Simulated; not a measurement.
# Ca2Na2C3O9, PBE: a self-consistent calculation at fixed positions

Program: an electronic-structure code (development build), plane waves with its own PAW datasets. The cell matches entry 9009888 of the Crystallography Open Database, at 0.977 times its volume per atom.

## Input

Lengths are in Å, energies in eV and positions fractional. Keys for the starting density, mixing and convergence are left out.

```yaml
crystal:
  lattice:
    - [-4.908581, 0.0, 0.0]
    - [0.0, -5.473162, 3.526399]
    - [0.0, 5.473162, 3.526399]
  atoms:
    - { symbol: Ca, position: [0.5, 0.7795, 0.2125] }
    - { symbol: Ca, position: [0.5, 0.2125, 0.7795] }
    - { symbol: Na, position: [0.0, 0.9263, 0.9263] }
    - { symbol: Na, position: [0.5, 0.6122, 0.6122] }
    - { symbol: C, position: [0.0, 0.8736, 0.4658] }
    - { symbol: C, position: [0.0, 0.4658, 0.8736] }
    - { symbol: O, position: [0.0, 0.8757, 0.2727] }
    - { symbol: O, position: [0.0, 0.2727, 0.8757] }
    - { symbol: O, position: [0.7739, 0.8696, 0.5608] }
    - { symbol: O, position: [0.2261, 0.5608, 0.8696] }
    - { symbol: O, position: [0.2261, 0.8696, 0.5608] }
    - { symbol: O, position: [0.7739, 0.5608, 0.8696] }
    - { symbol: C, position: [0.5, 0.2253, 0.2253] }
    - { symbol: O, position: [0.5, 0.0415, 0.0415] }
    - { symbol: O, position: [0.5, 0.2098, 0.4124] }
    - { symbol: O, position: [0.5, 0.4124, 0.2098] }
kpoints:
  mp_grid: { grid: [4, 3, 3], shift: [0.0, 0.0, 0.0] }
magnetization:
  spin_polarized: false
scf:
  occupations: { method: fermi_dirac }
  lower_state_search: "off"
hamiltonian:
  pseudopotentials: { kind: paw }
  xc: pbe
basis:
  ecutwfc: 420
```

## Result

- Free energy: -12477.1039 eV per cell, -779.8190 eV per atom (its zero depends on the PAW datasets)
- Energy extrapolated to zero smearing: -12477.1039 eV per cell
- Valence electrons: 104
- k-points at the start of the run: 12
- Spin: not polarised

Electrons near each atom are the smooth valence density's integral over a sphere (radii in Å: Ca 1.40, Na 1.40, C 1.06, O 0.95). The spheres may overlap, only waves up to 11 Å⁻¹ are summed, and the values aren't ionic charges.

| Atom | Electrons |
|---|---|
| Ca 1 | 8.52 |
| Ca 2 | 8.52 |
| Na 3 | 8.33 |
| Na 4 | 8.52 |
| C 5 | 6.17 |
| C 6 | 6.17 |
| O 7 | 6.01 |
| O 8 | 6.01 |
| O 9 | 6.01 |
| O 10 | 6.01 |
| O 11 | 6.01 |
| O 12 | 6.01 |
| C 13 | 6.14 |
| O 14 | 5.98 |
| O 15 | 6.01 |
| O 16 | 6.01 |

Long-wave Fourier components of the smooth valence density, as its integral over the cell times exp(-iG·r), in electrons:

| h k l | d, Å | Re | Im |
|---|---|---|---|
| 0 0 1 | 5.929 | 6.62 | 8.38 |
| 0 1 0 | 5.929 | 6.62 | 8.38 |
| 0 1 -1 | 5.473 | -8.93 | 0.00 |
| 1 0 0 | 4.909 | -14.6 | 0.00 |
| 1 0 1 | 3.781 | 8.87 | 11.3 |
| 1 0 -1 | 3.781 | 8.87 | -11.3 |
| 1 1 0 | 3.781 | 8.87 | 11.3 |
| 1 -1 0 | 3.781 | 8.87 | -11.3 |
| 1 1 -1 | 3.654 | -11.5 | 0.00 |
| 1 -1 1 | 3.654 | -11.5 | 0.00 |
| 0 1 1 | 3.526 | -1.45 | -17.3 |
| 0 1 -2 | 3.241 | -1.58 | 10.4 |
| 0 2 -1 | 3.241 | -1.58 | -10.4 |
| 0 0 2 | 2.964 | -1.62 | 8.63 |

This state isn't known to be the ground state.
